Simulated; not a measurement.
# Cu2Al4Au7, PBE: a self-consistent calculation at fixed positions

Program: an electronic-structure code (development build), plane waves with its own PAW datasets. The cell is a known structure type with other elements put in, at an estimated volume. It was generated, and needn't be a real material.

## Input

Lengths are in Å, energies in eV and positions fractional. Keys for the starting density, mixing and convergence are left out.

```yaml
crystal:
  lattice:
    - [0.0, 4.649875, 4.649875]
    - [4.649875, 0.0, 4.649875]
    - [4.649875, 4.649875, 0.0]
  atoms:
    - { symbol: Cu, position: [0.0, 0.0, 0.0] }
    - { symbol: Cu, position: [0.25, 0.25, 0.25] }
    - { symbol: Al, position: [0.6158, 0.6158, 0.6158] }
    - { symbol: Al, position: [0.1526, 0.6158, 0.6158] }
    - { symbol: Al, position: [0.6158, 0.6158, 0.1526] }
    - { symbol: Al, position: [0.6158, 0.1526, 0.6158] }
    - { symbol: Au, position: [0.757, 0.243, 0.243] }
    - { symbol: Au, position: [0.757, 0.243, 0.757] }
    - { symbol: Au, position: [0.243, 0.757, 0.757] }
    - { symbol: Au, position: [0.243, 0.757, 0.243] }
    - { symbol: Au, position: [0.757, 0.757, 0.243] }
    - { symbol: Au, position: [0.243, 0.243, 0.757] }
    - { symbol: Au, position: [0.75, 0.75, 0.75] }
kpoints:
  mp_grid: { grid: [4, 4, 4], shift: [0.0, 0.0, 0.0] }
magnetization:
  spin_polarized: false
scf:
  occupations: { method: fermi_dirac, width: 0.0453 }
  lower_state_search: "off"
hamiltonian:
  pseudopotentials: { kind: paw }
  xc: pbe
basis:
  ecutwfc: 420
```

## Result

- Free energy: -107420.2421 eV per cell, -8263.0955 eV per atom (its zero depends on the PAW datasets)
- Energy extrapolated to zero smearing: -107420.2209 eV per cell
- Valence electrons: 183
- k-points at the start of the run: 8
- Spin: not polarised

Electrons near each atom are the smooth valence density's integral over a sphere (radii in Å: Cu 1.40, Al 1.40, Au 1.40). The spheres may overlap, only waves up to 11 Å⁻¹ are summed, and the values aren't ionic charges.

| Atom | Electrons |
|---|---|
| Cu 1 | 20.22 |
| Cu 2 | 17.96 |
| Al 3 | 5.37 |
| Al 4 | 5.37 |
| Al 5 | 5.37 |
| Al 6 | 5.37 |
| Au 7 | 18.45 |
| Au 8 | 18.45 |
| Au 9 | 18.45 |
| Au 10 | 18.45 |
| Au 11 | 18.45 |
| Au 12 | 18.45 |
| Au 13 | 18.62 |

Long-wave Fourier components of the smooth valence density, as its integral over the cell times exp(-iG·r), in electrons:

| h k l | d, Å | Re | Im |
|---|---|---|---|
| 0 0 1 | 5.369 | 18.3 | 0.95 |
| 0 1 0 | 5.369 | 18.3 | 0.95 |
| 1 0 0 | 5.369 | 18.3 | 0.95 |
| 1 1 1 | 5.369 | 18.3 | -0.95 |
| 0 1 1 | 4.650 | 16.2 | 0.00 |
| 1 0 1 | 4.650 | 16.2 | 0.00 |
| 1 1 0 | 4.650 | 16.2 | 0.00 |
| 0 1 -1 | 3.288 | 17.8 | 0.00 |
| 1 0 -1 | 3.288 | 17.8 | 0.00 |
| 1 1 2 | 3.288 | 17.8 | 0.00 |
| 1 2 1 | 3.288 | 17.8 | 0.00 |
| 1 -1 0 | 3.288 | 17.8 | 0.00 |
| 2 1 1 | 3.288 | 17.8 | 0.00 |
| 0 1 2 | 2.804 | 13.8 | 3.71 |

This state isn't known to be the ground state.
